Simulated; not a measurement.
# Na2As4In2Rb4, a composed functional: a self-consistent calculation at fixed positions

Program: an electronic-structure code (development build), plane waves with its own PAW datasets. The cell is a known structure type with other elements put in, then strained and with its atoms displaced. It was generated, and needn't be a real material.

## Input

Lengths are in Å, energies in eV and positions fractional. Keys for the starting density, mixing and convergence are left out.

```yaml
crystal:
  lattice:
    - [0.092733, -0.039115, 6.980008]
    - [6.901064, -0.05018, 0.092569]
    - [3.347515, 7.721044, -3.487801]
  atoms:
    - { symbol: Na, position: [0.247556, 0.009013, 0.000929] }
    - { symbol: Na, position: [0.72989, 0.004416, 0.004325] }
    - { symbol: As, position: [0.590995, 0.613697, 0.20114] }
    - { symbol: As, position: [0.391916, 0.376962, 0.797777] }
    - { symbol: As, position: [0.881964, 0.81175, 0.795067] }
    - { symbol: As, position: [0.093595, 0.180484, 0.198817] }
    - { symbol: In, position: [0.750706, 0.510532, 0.005446] }
    - { symbol: In, position: [0.276849, 0.488971, 0.010662] }
    - { symbol: Rb, position: [0.834953, 0.411552, 0.647428] }
    - { symbol: Rb, position: [0.177571, 0.580696, 0.35584] }
    - { symbol: Rb, position: [0.669362, 0.060415, 0.35349] }
    - { symbol: Rb, position: [0.326194, 0.940259, 0.652325] }
kpoints:
  mp_grid: { grid: [3, 3, 3], shift: [0.0, 0.0, 0.5] }
magnetization:
  spin_polarized: false
scf:
  occupations: { method: fermi_dirac }
  lower_state_search: "off"
hamiltonian:
  pseudopotentials: { kind: paw }
  xc: { exchange: r2scan, correlation: pbesol }
basis:
  ecutwfc: 500
```

## Result

- Free energy: -46849.9899 eV per cell, -3904.1658 eV per atom (its zero depends on the PAW datasets)
- Energy extrapolated to zero smearing: -46849.9898 eV per cell
- Valence electrons: 140
- k-points at the start of the run: 14
- Spin: not polarised

Electrons near each atom are the smooth valence density's integral over a sphere (radii in Å: Na 1.40, As 1.40, In 1.40, Rb 1.40). The spheres may overlap, only waves up to 11 Å⁻¹ are summed, and the values aren't ionic charges.

| Atom | Electrons |
|---|---|
| Na 1 | 8.29 |
| Na 2 | 8.29 |
| As 3 | 14.13 |
| As 4 | 14.07 |
| As 5 | 14.02 |
| As 6 | 14.04 |
| In 7 | 11.38 |
| In 8 | 11.40 |
| Rb 9 | 7.48 |
| Rb 10 | 7.49 |
| Rb 11 | 7.49 |
| Rb 12 | 7.49 |

Long-wave Fourier components of the smooth valence density, as its integral over the cell times exp(-iG·r), in electrons:

| h k l | d, Å | Re | Im |
|---|---|---|---|
| 0 0 1 | 7.726 | 38.7 | -0.95 |
| 1 0 -1 | 6.386 | -2.19 | -0.20 |
| 0 1 0 | 6.333 | -14.3 | -1.41 |
| 1 0 0 | 6.333 | -3.36 | 0.18 |
| 0 1 1 | 6.266 | -13.9 | 0.03 |
| 1 1 0 | 4.972 | -3.09 | -0.30 |
| 1 -1 -1 | 4.842 | 2.30 | -0.36 |
| 1 1 -1 | 4.216 | 25.9 | 3.42 |
| 1 0 -2 | 4.166 | -1.11 | 0.75 |
| 0 1 -1 | 4.156 | -2.02 | -1.78 |
| 1 1 1 | 4.147 | -26.9 | -5.12 |
| 1 0 1 | 4.122 | -3.39 | 0.33 |
| 1 -1 0 | 4.107 | 29.1 | 1.87 |
| 0 1 2 | 4.099 | -2.38 | 0.31 |

This state isn't known to be the ground state.
